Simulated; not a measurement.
# Eu2Ni2P2, PBE +U: a self-consistent calculation at fixed positions

Program: an electronic-structure code (development build), plane waves with its own PAW datasets. The cell is a known structure type with other elements put in, at an estimated volume. It was generated, and needn't be a real material.

## Input

Lengths are in Å, energies in eV and positions fractional. Keys for the starting density, mixing and convergence are left out.

```yaml
crystal:
  lattice:
    - [3.86067958, 0.0, 0.0]
    - [0.0, 3.86067958, 0.0]
    - [0.0, 0.0, 7.91907822]
  atoms:
    - { symbol: Eu, position: [0.25, 0.25, 0.67362], spin: 7.0 }
    - { symbol: Eu, position: [0.75, 0.75, 0.32638], spin: 7.0 }
    - { symbol: Ni, position: [0.25, 0.25, 0.0516], spin: 2.0 }
    - { symbol: Ni, position: [0.75, 0.75, 0.9484], spin: 2.0 }
    - { symbol: P, position: [0.25, 0.25, 0.3395], spin: 0.0 }
    - { symbol: P, position: [0.75, 0.75, 0.6605], spin: 0.0 }
kpoints:
  mp_grid: { grid: [5, 5, 3], shift: [0.0, 0.0, 0.0] }
magnetization:
  spin_polarized: true
scf:
  occupations: { method: fermi_dirac }
hamiltonian:
  pseudopotentials: { kind: paw }
  xc: pbe
  hubbard:
    projectors: all-electron-ortho-atomic
    sites:
      - { species: Eu, l: f, u: 8.01, j: 0.73 }
      - { species: Ni, l: d, u: 3.03, j: 0.55 }
basis:
  ecutwfc: 420
```

## Result

- Free energy: -30721.1825 eV per cell, -5120.1971 eV per atom (its zero depends on the PAW datasets)
- Energy extrapolated to zero smearing: -30721.1177 eV per cell
- Valence electrons: 80
- k-points at the start of the run: 38 (the crystal's symmetry wasn't imposed)
- Spin: collinear
- Total spin moment of the cell: about 15.4 μB

Electrons near each atom are the smooth valence density's integral over a sphere (radii in Å: Eu 1.40, Ni 1.38, P 1.39). The spheres may overlap, only waves up to 11 Å⁻¹ are summed, and the values aren't ionic charges. The spin moments are the program's own, from other spheres that don't overlap.

| Atom | Electrons | Spin moment, μB |
|---|---|---|
| Eu 1 | 15.10 | 6.66 |
| Eu 2 | 15.10 | 6.66 |
| Ni 3 | 17.26 | 0.82 |
| Ni 4 | 17.26 | 0.82 |
| P 5 | 4.76 | -0.06 |
| P 6 | 4.76 | -0.06 |

Long-wave Fourier components of the smooth valence density, as the integral over the cell of the density times exp(-iG·r), in electrons:

| h k l | d, Å | Re | Im |
|---|---|---|---|
| 0 0 1 | 7.919 | 13.6 | 0.00 |
| 0 0 2 | 3.959 | 7.88 | 0.00 |
| 0 1 0 | 3.861 | 0.00 | 0.03 |
| 1 0 0 | 3.861 | 0.00 | -0.03 |
| 0 1 1 | 3.470 | 6.19 | 0.04 |
| 0 1 -1 | 3.470 | -6.19 | 0.04 |
| 1 0 1 | 3.470 | 6.19 | -0.04 |
| 1 0 -1 | 3.470 | -6.19 | -0.04 |
| 0 1 2 | 2.764 | -28.0 | 0.03 |
| 0 1 -2 | 2.764 | 28.0 | 0.03 |
| 1 0 2 | 2.764 | -28.0 | -0.03 |
| 1 0 -2 | 2.764 | 28.0 | -0.03 |
| 1 1 0 | 2.730 | -46.5 | 0.00 |
| 1 -1 0 | 2.730 | 46.5 | 0.00 |

A later search on this cell and these settings reached a lower state, so the state above isn't the ground state.
